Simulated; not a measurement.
# F12Ba2Pb2, PBE: a self-consistent calculation at fixed positions

Program: an electronic-structure code (development build), plane waves with its own PAW datasets. The cell is a slab in vacuum. It was generated, and needn't be a real material.

## Input

Lengths are in Å, energies in eV and positions fractional. Keys for the starting density, mixing and convergence are left out.

```yaml
crystal:
  lattice:
    - [5.035367, 0.0, 0.0]
    - [-0.394421, -5.208606, 0.0]
    - [0.0, 0.0, 21.940255]
  atoms:
    - { symbol: F, position: [0.851885, 0.276873, 0.014688] }
    - { symbol: F, position: [0.651903, 0.077986, 0.234594] }
    - { symbol: F, position: [0.15273, 0.112178, 0.141237] }
    - { symbol: F, position: [0.887299, 0.965249, 0.366516] }
    - { symbol: F, position: [0.245219, 0.79101, 0.006565] }
    - { symbol: F, position: [0.007704, 0.622515, 0.225054] }
    - { symbol: F, position: [0.116739, 0.674558, 0.106382] }
    - { symbol: F, position: [0.80246, 0.481872, 0.335106] }
    - { symbol: F, position: [0.617376, 0.041226, 0.110359] }
    - { symbol: F, position: [0.442606, 0.927416, 0.338182] }
    - { symbol: F, position: [0.550812, 0.579662, 0.19837] }
    - { symbol: F, position: [0.323965, 0.414315, 0.429741] }
    - { symbol: Ba, position: [0.470787, 0.450257, 0.055961] }
    - { symbol: Ba, position: [0.216171, 0.285923, 0.281969] }
    - { symbol: Pb, position: [0.860589, 0.874585, 0.178877] }
    - { symbol: Pb, position: [0.640203, 0.708156, 0.404526] }
kpoints:
  mp_grid: { grid: [4, 4, 1], shift: [0.0, 0.5, 0.0] }
magnetization:
  spin_polarized: false
scf:
  occupations: { method: fermi_dirac }
  lower_state_search: "off"
hamiltonian:
  pseudopotentials: { kind: paw }
  xc: pbe
basis:
  ecutwfc: 420
```

## Result

- Free energy: -45413.7083 eV per cell, -2838.3568 eV per atom (its zero depends on the PAW datasets)
- Energy extrapolated to zero smearing: -45413.5056 eV per cell
- Valence electrons: 132
- k-points at the start of the run: 8
- Spin: not polarised

Electrons near each atom are the smooth valence density's integral over a sphere (radii in Å: F 0.96, Ba 1.40, Pb 1.40). The spheres may overlap, only waves up to 11 Å⁻¹ are summed, and the values aren't ionic charges.

| Atom | Electrons |
|---|---|
| F 1 | 6.55 |
| F 2 | 6.72 |
| F 3 | 6.67 |
| F 4 | 6.71 |
| F 5 | 6.51 |
| F 6 | 6.81 |
| F 7 | 6.61 |
| F 8 | 6.69 |
| F 9 | 6.65 |
| F 10 | 6.69 |
| F 11 | 6.67 |
| F 12 | 6.58 |
| Ba 13 | 7.38 |
| Ba 14 | 7.31 |
| Pb 15 | 12.48 |
| Pb 16 | 12.12 |

Long-wave Fourier components of the smooth valence density, as the integral over the cell of the density times exp(-iG·r), in electrons:

| h k l | d, Å | Re | Im |
|---|---|---|---|
| 0 0 1 | 21.940 | 16.8 | -88.7 |
| 0 0 2 | 10.970 | -11.2 | -5.53 |
| 0 0 3 | 7.313 | 7.35 | -22.4 |
| 0 0 4 | 5.485 | -12.2 | 7.28 |
| 0 1 0 | 5.209 | 1.42 | 14.1 |
| 0 1 1 | 5.068 | 15.8 | -7.96 |
| 0 1 -1 | 5.068 | -5.10 | 2.10 |
| 1 0 0 | 5.021 | -2.51 | 11.6 |
| 1 0 1 | 4.894 | 21.5 | -6.40 |
| 1 0 -1 | 4.894 | -3.43 | -5.72 |
| 0 1 2 | 4.705 | -10.2 | -9.56 |
| 0 1 -2 | 4.705 | -7.51 | 5.40 |
| 1 0 2 | 4.566 | -11.8 | -19.9 |
| 1 0 -2 | 4.566 | -1.29 | -1.01 |

This state isn't known to be the ground state.
